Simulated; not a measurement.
# Lu2B2Au2, a composed functional: a self-consistent calculation at fixed positions

Program: an electronic-structure code (development build), plane waves with its own PAW datasets. The cell is a known structure type with other elements put in, at an estimated volume. It was generated, and needn't be a real material.

## Input

Lengths are in Å, energies in eV and positions fractional. Keys for the starting density, mixing and convergence are left out.

```yaml
crystal:
  lattice:
    - [2.006216, 3.474869, 0.0]
    - [-2.006216, 3.474869, 0.0]
    - [0.0, 0.0, 6.724375]
  atoms:
    - { symbol: Lu, position: [0.0, 0.0, 0.0] }
    - { symbol: Lu, position: [0.0, 0.0, 0.5] }
    - { symbol: B, position: [0.3333, 0.3334, 0.295] }
    - { symbol: B, position: [0.3334, 0.3333, 0.705] }
    - { symbol: Au, position: [0.6667, 0.6666, 0.222] }
    - { symbol: Au, position: [0.6666, 0.6667, 0.778] }
kpoints:
  mp_grid: { grid: [3, 3, 2], shift: [0, 0, 0] }
magnetization:
  spin_polarized: false
scf:
  occupations: { method: cold, width: 0.056 }
hamiltonian:
  pseudopotentials: { kind: paw }
  xc:
    exchange: pbe
    correlation: pbe
    exx: [{ coeff: 0.169, omega: 0.912 }, { coeff: 0.125 }]
basis:
  ecutwfc: 420
```

## Result

The hybrid ran on the mesh above. Its free energy and density were then corrected to a 5×5×3 mesh, by adding the change that a PBE run showed between the two meshes.

- Free energy: -56074.8894 eV per cell, -9345.8149 eV per atom (its zero depends on the PAW datasets)
- Valence electrons: 94
- k-points at the start of the run: 8
- Spin: not polarised

Electrons near each atom are the smooth valence density's integral over a sphere (radii in Å: Lu 1.40, B 1.15, Au 1.40). The spheres may overlap, only waves up to 11 Å⁻¹ are summed, and the values aren't ionic charges.

| Atom | Electrons |
|---|---|
| Lu 1 | 23.08 |
| Lu 2 | 22.97 |
| B 3 | 2.57 |
| B 4 | 2.57 |
| Au 5 | 18.22 |
| Au 6 | 18.22 |

Long-wave Fourier components of the smooth valence density, as its integral over the cell times exp(-iG·r), in electrons:

| h k l | d, Å | Re | Im |
|---|---|---|---|
| 0 0 1 | 6.724 | 4.52 | 0.00 |
| 1 1 0 | 3.475 | 22.4 | -19.9 |
| 0 1 0 | 3.475 | 22.4 | 19.8 |
| 1 0 0 | 3.475 | 22.4 | 19.8 |
| 0 0 2 | 3.362 | 9.87 | 0.00 |
| 1 1 1 | 3.087 | -1.68 | -4.37 |
| 1 1 -1 | 3.087 | -1.68 | -4.37 |
| 0 1 1 | 3.087 | -1.68 | 4.38 |
| 0 1 -1 | 3.087 | -1.68 | 4.37 |
| 1 0 1 | 3.087 | -1.68 | 4.37 |
| 1 0 -1 | 3.087 | -1.68 | 4.38 |
| 1 1 2 | 2.416 | 39.1 | 13.8 |
| 1 1 -2 | 2.416 | 39.1 | 13.8 |
| 0 1 2 | 2.416 | 39.1 | -13.8 |

This state isn't known to be the ground state.
